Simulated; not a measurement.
# Zn14Ca7Sb14, r2SCAN: a self-consistent calculation at fixed positions

Program: an electronic-structure code (development build), plane waves with its own PAW datasets. The cell is a slab in vacuum. It was generated, and needn't be a real material.

## Input

Lengths are in Å, energies in eV and positions fractional. Keys for the starting density, mixing and convergence are left out.

```yaml
crystal:
  lattice:
    - [4.370675, 0.0, 0.0]
    - [-2.30044, -8.294183, 0.0]
    - [0.0, 0.0, 39.06718139]
  atoms:
    - { symbol: Zn, position: [0.332287, 0.527302, 0.26337943] }
    - { symbol: Zn, position: [0.004627, 0.742891, 0.34816252] }
    - { symbol: Zn, position: [0.568253, 0.951674, 0.43100311] }
    - { symbol: Zn, position: [0.166521, 0.158938, 0.52031413] }
    - { symbol: Zn, position: [0.78149, 0.363549, 0.60557417] }
    - { symbol: Zn, position: [0.355068, 0.605289, 0.69154373] }
    - { symbol: Zn, position: [0.999238, 0.814974, 0.77825564] }
    - { symbol: Zn, position: [0.006252, 0.814331, 0.26770946] }
    - { symbol: Zn, position: [0.608069, 0.007858, 0.35575375] }
    - { symbol: Zn, position: [0.208217, 0.23441, 0.43717076] }
    - { symbol: Zn, position: [0.839142, 0.445617, 0.52276368] }
    - { symbol: Zn, position: [0.434355, 0.672774, 0.61223794] }
    - { symbol: Zn, position: [0.010927, 0.872013, 0.69686964] }
    - { symbol: Zn, position: [0.595765, 0.086884, 0.78242608] }
    - { symbol: Ca, position: [0.71814, 0.177545, 0.2644209] }
    - { symbol: Ca, position: [0.270581, 0.37213, 0.3497612] }
    - { symbol: Ca, position: [0.912876, 0.58164, 0.43700752] }
    - { symbol: Ca, position: [0.50473, 0.790884, 0.52442073] }
    - { symbol: Ca, position: [0.116166, 0.025454, 0.60755406] }
    - { symbol: Ca, position: [0.702869, 0.229776, 0.69296276] }
    - { symbol: Ca, position: [0.305402, 0.458318, 0.77998656] }
    - { symbol: Sb, position: [0.54361, 0.816552, 0.2308212] }
    - { symbol: Sb, position: [0.112921, 0.030501, 0.31729417] }
    - { symbol: Sb, position: [0.731106, 0.239379, 0.40231437] }
    - { symbol: Sb, position: [0.350372, 0.470019, 0.48496071] }
    - { symbol: Sb, position: [0.92961, 0.681652, 0.57172459] }
    - { symbol: Sb, position: [0.517446, 0.893052, 0.66043645] }
    - { symbol: Sb, position: [0.135851, 0.108701, 0.74435225] }
    - { symbol: Sb, position: [0.292845, 0.316779, 0.21757393] }
    - { symbol: Sb, position: [0.871879, 0.502635, 0.3002376] }
    - { symbol: Sb, position: [0.471827, 0.726698, 0.38871963] }
    - { symbol: Sb, position: [0.056066, 0.924823, 0.4696916] }
    - { symbol: Sb, position: [0.668851, 0.173174, 0.55718689] }
    - { symbol: Sb, position: [0.266647, 0.346086, 0.64334614] }
    - { symbol: Sb, position: [0.872405, 0.585794, 0.72756563] }
kpoints:
  mp_grid: { grid: [4, 2, 1], shift: [0.0, 0.5, 0.0] }
magnetization:
  spin_polarized: false
scf:
  occupations: { method: fermi_dirac }
  lower_state_search: "off"
hamiltonian:
  pseudopotentials: { kind: paw }
  xc: r2scan
efield:
  axis: 3
  dipole_correction: true
basis:
  ecutwfc: 500
```

## Result

- Free energy: -150310.1848 eV per cell, -4294.5767 eV per atom (its zero depends on the PAW datasets)
- Energy extrapolated to zero smearing: -150309.9860 eV per cell
- Valence electrons: 448
- k-points at the start of the run: 4
- Spin: not polarised

Electrons near each atom are the smooth valence density's integral over a sphere (radii in Å: Zn 1.40, Ca 1.40, Sb 1.40). The spheres may overlap, only waves up to 11 Å⁻¹ are summed, and the values aren't ionic charges.

| Atom | Electrons |
|---|---|
| Zn 1 | 11.42 |
| Zn 2 | 11.23 |
| Zn 3 | 11.38 |
| Zn 4 | 11.19 |
| Zn 5 | 11.32 |
| Zn 6 | 11.28 |
| Zn 7 | 11.00 |
| Zn 8 | 11.29 |
| Zn 9 | 11.31 |
| Zn 10 | 11.29 |
| Zn 11 | 11.28 |
| Zn 12 | 11.16 |
| Zn 13 | 11.33 |
| Zn 14 | 11.07 |
| Ca 15 | 8.45 |
| Ca 16 | 8.43 |
| Ca 17 | 8.47 |
| Ca 18 | 8.44 |
| Ca 19 | 8.44 |
| Ca 20 | 8.46 |
| Ca 21 | 8.31 |
| Sb 22 | 13.10 |
| Sb 23 | 13.33 |
| Sb 24 | 13.40 |
| Sb 25 | 13.34 |
| Sb 26 | 13.30 |
| Sb 27 | 13.38 |
| Sb 28 | 13.29 |
| Sb 29 | 13.06 |
| Sb 30 | 13.31 |
| Sb 31 | 13.37 |
| Sb 32 | 13.27 |
| Sb 33 | 13.40 |
| Sb 34 | 13.32 |
| Sb 35 | 13.34 |

Long-wave Fourier components of the smooth valence density, as its integral over the cell times exp(-iG·r), in electrons:

| h k l | d, Å | Re | Im |
|---|---|---|---|
| 0 0 1 | 39.067 | -226 | 2.81 |
| 0 0 2 | 19.534 | -69.6 | 4.31 |
| 0 0 3 | 13.022 | 47.3 | -4.52 |
| 0 0 4 | 9.767 | 54.4 | -1.25 |
| 0 1 0 | 8.294 | 5.39 | 6.06 |
| 0 1 1 | 8.113 | 0.68 | 4.85 |
| 0 1 -1 | 8.113 | -0.40 | -0.01 |
| 0 0 5 | 7.813 | 1.24 | -3.53 |
| 0 1 2 | 7.635 | -7.72 | 0.11 |
| 0 1 -2 | 7.635 | -2.01 | -39.1 |
| 0 1 3 | 6.996 | 4.13 | -4.80 |
| 0 1 -3 | 6.996 | 0.72 | 48.0 |
| 0 0 6 | 6.511 | -39.8 | 4.05 |
| 0 1 4 | 6.322 | -8.13 | 1.39 |

This state isn't known to be the ground state.
